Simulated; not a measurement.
# CeSn3, PBE: a self-consistent calculation at fixed positions

Program: an electronic-structure code (development build), plane waves with its own PAW datasets. The cell is a known structure type with other elements put in, then strained and with its atoms displaced. It was generated, and needn't be a real material.

## Input

Lengths are in Å, energies in eV and positions fractional. Keys for the starting density, mixing and convergence are left out.

```yaml
crystal:
  lattice:
    - [4.681979, -0.001881, 0.021268]
    - [-0.001881, 4.667861, 0.025714]
    - [0.021268, 0.025714, 4.658358]
  atoms:
    - { symbol: Ce, position: [0.993016, 0.990963, 0.989326] }
    - { symbol: Sn, position: [0.012385, 0.508369, 0.516408] }
    - { symbol: Sn, position: [0.493815, 0.992025, 0.493264] }
    - { symbol: Sn, position: [0.489217, 0.49039, 0.010465] }
kpoints:
  mp_grid: { grid: [4, 4, 4], shift: [0.5, 0.0, 0.5] }
magnetization:
  spin_polarized: false
scf:
  occupations: { method: fermi_dirac }
  lower_state_search: "off"
hamiltonian:
  pseudopotentials: { kind: paw }
  xc: pbe
basis:
  ecutwfc: 420
```

## Result

- Free energy: -24650.3679 eV per cell, -6162.5920 eV per atom (its zero depends on the PAW datasets)
- Energy extrapolated to zero smearing: -24650.2683 eV per cell
- Valence electrons: 54
- k-points at the start of the run: 32
- Spin: not polarised

Electrons near each atom are the smooth valence density's integral over a sphere (radii in Å: Ce 1.40, Sn 1.40). The spheres may overlap, only waves up to 11 Å⁻¹ are summed, and the values aren't ionic charges.

| Atom | Electrons |
|---|---|
| Ce 1 | 9.40 |
| Sn 2 | 12.27 |
| Sn 3 | 12.26 |
| Sn 4 | 12.26 |

Long-wave Fourier components of the smooth valence density, as its integral over the cell times exp(-iG·r), in electrons:

| h k l | d, Å | Re | Im |
|---|---|---|---|
| 1 0 0 | 4.682 | -3.05 | -1.65 |
| 0 1 0 | 4.668 | -3.04 | 0.91 |
| 0 0 1 | 4.658 | -3.03 | 0.48 |
| 1 0 1 | 3.317 | -3.48 | 2.89 |
| 0 1 1 | 3.316 | -3.67 | -1.46 |
| 1 -1 0 | 3.307 | -3.56 | 0.31 |
| 1 1 0 | 3.304 | -3.56 | 2.02 |
| 1 0 -1 | 3.287 | -3.51 | -1.56 |
| 0 1 -1 | 3.279 | -3.52 | -0.79 |
| 1 1 1 | 2.713 | 25.7 | 0.35 |
| 1 -1 -1 | 2.698 | 25.8 | 0.41 |
| 1 -1 1 | 2.695 | 25.7 | -0.94 |
| 1 1 -1 | 2.677 | 25.4 | 1.67 |
| 2 0 0 | 2.341 | 21.4 | 0.58 |

This state isn't known to be the ground state.
